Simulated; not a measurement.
# Ru4In6, PBE: a self-consistent calculation at fixed positions

Program: an electronic-structure code (development build), plane waves with its own PAW datasets. The cell is a known structure type with other elements put in, at an estimated volume. It was generated, and needn't be a real material.

## Input

Lengths are in Å, energies in eV and positions fractional. Keys for the starting density, mixing and convergence are left out.

```yaml
crystal:
  lattice:
    - [1.91021843, 3.30859429, 0.0]
    - [-1.91021843, 3.30859429, 0.0]
    - [0.0, 0.0, 16.84944954]
  atoms:
    - { symbol: Ru, position: [0.3333, 0.3334, 0.13985] }
    - { symbol: Ru, position: [0.6666, 0.6667, 0.63985] }
    - { symbol: Ru, position: [0.3333, 0.3334, 0.36015] }
    - { symbol: Ru, position: [0.6667, 0.6667, 0.86015] }
    - { symbol: In, position: [0.3333, 0.3334, 0.9722] }
    - { symbol: In, position: [0.6666, 0.6667, 0.4722] }
    - { symbol: In, position: [0.3333, 0.3334, 0.5278] }
    - { symbol: In, position: [0.6667, 0.6667, 0.0278] }
    - { symbol: In, position: [0.3333, 0.3334, 0.75] }
    - { symbol: In, position: [0.6666, 0.6667, 0.25] }
kpoints:
  mp_grid: { grid: [5, 5, 1], shift: [0.0, 0.0, 0.5] }
magnetization:
  spin_polarized: false
scf:
  occupations: { method: fermi_dirac }
hamiltonian:
  pseudopotentials: { kind: paw }
  xc: pbe
basis:
  ecutwfc: 420
```

## Result

- Free energy: -57091.3870 eV per cell, -5709.1387 eV per atom (its zero depends on the PAW datasets)
- Energy extrapolated to zero smearing: -57091.2448 eV per cell
- Valence electrons: 142
- k-points at the start of the run: 13
- Spin: not polarised

Electrons near each atom are the smooth valence density's integral over a sphere (radii in Å: Ru 1.40, In 1.40). The spheres may overlap, only waves up to 11 Å⁻¹ are summed, and the values aren't ionic charges.

| Atom | Electrons |
|---|---|
| Ru 1 | 14.82 |
| Ru 2 | 14.82 |
| Ru 3 | 14.82 |
| Ru 4 | 14.82 |
| In 5 | 12.04 |
| In 6 | 12.04 |
| In 7 | 12.04 |
| In 8 | 12.04 |
| In 9 | 11.44 |
| In 10 | 11.44 |

Long-wave Fourier components of the smooth valence density, as its integral over the cell times exp(-iG·r), in electrons:

| h k l | d, Å | Re | Im |
|---|---|---|---|
| 0 0 2 | 8.425 | 9.89 | 0.00 |
| 0 0 4 | 4.212 | 2.67 | 0.00 |
| 1 0 0 | 3.309 | -45.4 | -0.01 |
| 0 1 0 | 3.309 | -45.4 | 0.01 |
| 1 1 0 | 3.309 | -45.4 | 0.01 |
| 1 0 1 | 3.247 | -8.74 | 0.01 |
| 1 0 -1 | 3.247 | 8.75 | 0.00 |
| 0 1 1 | 3.247 | -8.74 | 0.00 |
| 0 1 -1 | 3.247 | 8.74 | 0.00 |
| 1 1 1 | 3.247 | 8.74 | 0.00 |
| 1 1 -1 | 3.247 | -8.74 | 0.01 |
| 1 0 2 | 3.080 | -3.21 | 0.00 |
| 1 0 -2 | 3.080 | -3.20 | 0.00 |
| 0 1 2 | 3.080 | -3.21 | 0.00 |

This state isn't known to be the ground state.
